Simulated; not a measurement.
# ReF6Rb2, PBE: a self-consistent calculation at fixed positions

Program: an electronic-structure code (development build), plane waves with its own PAW datasets. The cell is a slab in vacuum. It was generated, and needn't be a real material.

## Input

Lengths are in Å, energies in eV and positions fractional. Keys for the starting density, mixing and convergence are left out.

```yaml
crystal:
  lattice:
    - [6.117461, 0.0, 0.0]
    - [2.895289, 5.161146, 0.0]
    - [0.0, 0.0, 19.83453009]
  atoms:
    - { symbol: Re, position: [0.998885, 0.994806, 0.49820293] }
    - { symbol: F, position: [0.323452, 0.837956, 0.55780561] }
    - { symbol: F, position: [0.827967, 0.330488, 0.55341925] }
    - { symbol: F, position: [0.834945, 0.858832, 0.55413163] }
    - { symbol: F, position: [0.147029, 0.178133, 0.44160868] }
    - { symbol: F, position: [0.152163, 0.679474, 0.44524734] }
    - { symbol: F, position: [0.666704, 0.179785, 0.44012558] }
    - { symbol: Rb, position: [0.317658, 0.358796, 0.57145443] }
    - { symbol: Rb, position: [0.645291, 0.685891, 0.42854557] }
kpoints:
  mp_grid: { grid: [4, 4, 1], shift: [0.5, 0.5, 0.0] }
magnetization:
  spin_polarized: false
scf:
  occupations: { method: fermi_dirac }
  lower_state_search: "off"
hamiltonian:
  pseudopotentials: { kind: paw }
  xc: pbe
efield:
  axis: 3
  dipole_correction: true
  amplitude: -0.125
basis:
  ecutwfc: 420
```

## Result

- Free energy: -22256.8977 eV per cell, -2472.9886 eV per atom (its zero depends on the PAW datasets)
- Energy extrapolated to zero smearing: -22256.6998 eV per cell
- Valence electrons: 75
- k-points at the start of the run: 8
- Spin: not polarised

Electrons near each atom are the smooth valence density's integral over a sphere (radii in Å: Re 1.40, F 0.96, Rb 1.40). The spheres may overlap, only waves up to 11 Å⁻¹ are summed, and the values aren't ionic charges.

| Atom | Electrons |
|---|---|
| Re 1 | 13.79 |
| F 2 | 6.66 |
| F 3 | 6.68 |
| F 4 | 6.72 |
| F 5 | 6.67 |
| F 6 | 6.71 |
| F 7 | 6.65 |
| Rb 8 | 7.44 |
| Rb 9 | 7.44 |

Long-wave Fourier components of the smooth valence density, as its integral over the cell times exp(-iG·r), in electrons:

| h k l | d, Å | Re | Im |
|---|---|---|---|
| 0 0 1 | 19.834 | -69.9 | -0.47 |
| 0 0 2 | 9.917 | 55.6 | 0.80 |
| 0 0 3 | 6.612 | -35.7 | -0.88 |
| 1 0 0 | 5.335 | 12.9 | -0.05 |
| 1 1 0 | 5.189 | 14.3 | 0.88 |
| 0 1 0 | 5.161 | 12.2 | 0.26 |
| 1 0 1 | 5.152 | -11.5 | 0.00 |
| 1 0 -1 | 5.152 | -14.5 | -0.07 |
| 1 1 1 | 5.020 | -15.5 | -0.59 |
| 1 1 -1 | 5.020 | -12.9 | -1.12 |
| 0 1 1 | 4.995 | -11.6 | -0.66 |
| 0 1 -1 | 4.995 | -12.8 | 0.07 |
| 0 0 4 | 4.959 | 14.4 | 0.69 |
| 1 0 2 | 4.699 | 11.1 | 0.25 |

This state isn't known to be the ground state.
